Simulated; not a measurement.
# S8B4Ba2, a composed functional: a self-consistent calculation at fixed positions

Program: an electronic-structure code (development build), plane waves with its own PAW datasets. The cell is strained, with displaced atoms. It was generated, and needn't be a real material.

## Input

Lengths are in Å, energies in eV and positions fractional. Keys for the starting density, mixing and convergence are left out.

```yaml
crystal:
  lattice:
    - [6.828648, -0.005966, 0.124251]
    - [3.42137, -7.814741, 0.235382]
    - [2.111185, 0.12236, -5.584471]
  atoms:
    - { symbol: S, position: [0.268967, 0.029396, 0.753198] }
    - { symbol: S, position: [0.303228, 0.978117, 0.250485] }
    - { symbol: B, position: [0.868303, 0.730632, 0.621289] }
    - { symbol: B, position: [0.603541, 0.268427, 0.123413] }
    - { symbol: B, position: [0.458891, 0.034117, 0.936428] }
    - { symbol: B, position: [0.500564, 0.961297, 0.429001] }
    - { symbol: S, position: [0.433842, 0.27038, 0.950894] }
    - { symbol: S, position: [0.695841, 0.717712, 0.453252] }
    - { symbol: Ba, position: [0.904727, 0.310053, 0.526276] }
    - { symbol: Ba, position: [0.192345, 0.701146, 0.034368] }
    - { symbol: S, position: [0.690542, 0.091967, 0.32142] }
    - { symbol: S, position: [0.792064, 0.903105, 0.819883] }
    - { symbol: S, position: [0.147611, 0.569442, 0.580805] }
    - { symbol: S, position: [0.702638, 0.437304, 0.079967] }
kpoints:
  mp_grid: { grid: [3, 3, 3], shift: [0.5, 0.0, 0.0] }
magnetization:
  spin_polarized: false
scf:
  occupations: { method: fermi_dirac }
  lower_state_search: "off"
hamiltonian:
  pseudopotentials: { kind: paw }
  xc:
    exchange: { pbe: { weight: 1.0, kappa: 1.266, mu: 0.237 } }
    correlation: lyp
basis:
  ecutwfc: 420
```

## Result

- Free energy: -19858.6021 eV per cell, -1418.4716 eV per atom (its zero depends on the PAW datasets)
- Energy extrapolated to zero smearing: -19858.6021 eV per cell
- Valence electrons: 80
- k-points at the start of the run: 14
- Spin: not polarised

Electrons near each atom are the smooth valence density's integral over a sphere (radii in Å: S 1.32, B 1.15, Ba 1.40). The spheres may overlap, only waves up to 11 Å⁻¹ are summed, and the values aren't ionic charges.

| Atom | Electrons |
|---|---|
| S 1 | 5.54 |
| S 2 | 5.61 |
| B 3 | 3.43 |
| B 4 | 3.38 |
| B 5 | 3.08 |
| B 6 | 3.06 |
| S 7 | 5.68 |
| S 8 | 5.62 |
| Ba 9 | 7.33 |
| Ba 10 | 7.33 |
| S 11 | 5.62 |
| S 12 | 5.67 |
| S 13 | 5.54 |
| S 14 | 5.54 |

Long-wave Fourier components of the smooth valence density, as the integral over the cell of the density times exp(-iG·r), in electrons:

| h k l | d, Å | Re | Im |
|---|---|---|---|
| 0 1 0 | 7.806 | 6.72 | 0.29 |
| 1 1 0 | 5.982 | -4.26 | 3.03 |
| 1 0 0 | 5.911 | -3.72 | 3.11 |
| 0 0 1 | 5.618 | 0.00 | -0.33 |
| 1 0 1 | 4.960 | -6.15 | -1.40 |
| 1 1 1 | 4.880 | 6.45 | 2.67 |
| 0 1 -1 | 4.659 | 3.17 | -1.84 |
| 0 1 1 | 4.467 | -1.72 | -1.91 |
| 1 2 0 | 4.079 | -13.2 | -6.44 |
| 1 -1 0 | 4.012 | -12.3 | -8.16 |
| 0 2 0 | 3.903 | -0.20 | -0.35 |
| 1 -1 1 | 3.723 | -0.21 | -5.18 |
| 1 2 1 | 3.624 | 0.19 | 4.11 |
| 1 1 -1 | 3.597 | 11.0 | 12.1 |

This state isn't known to be the ground state.
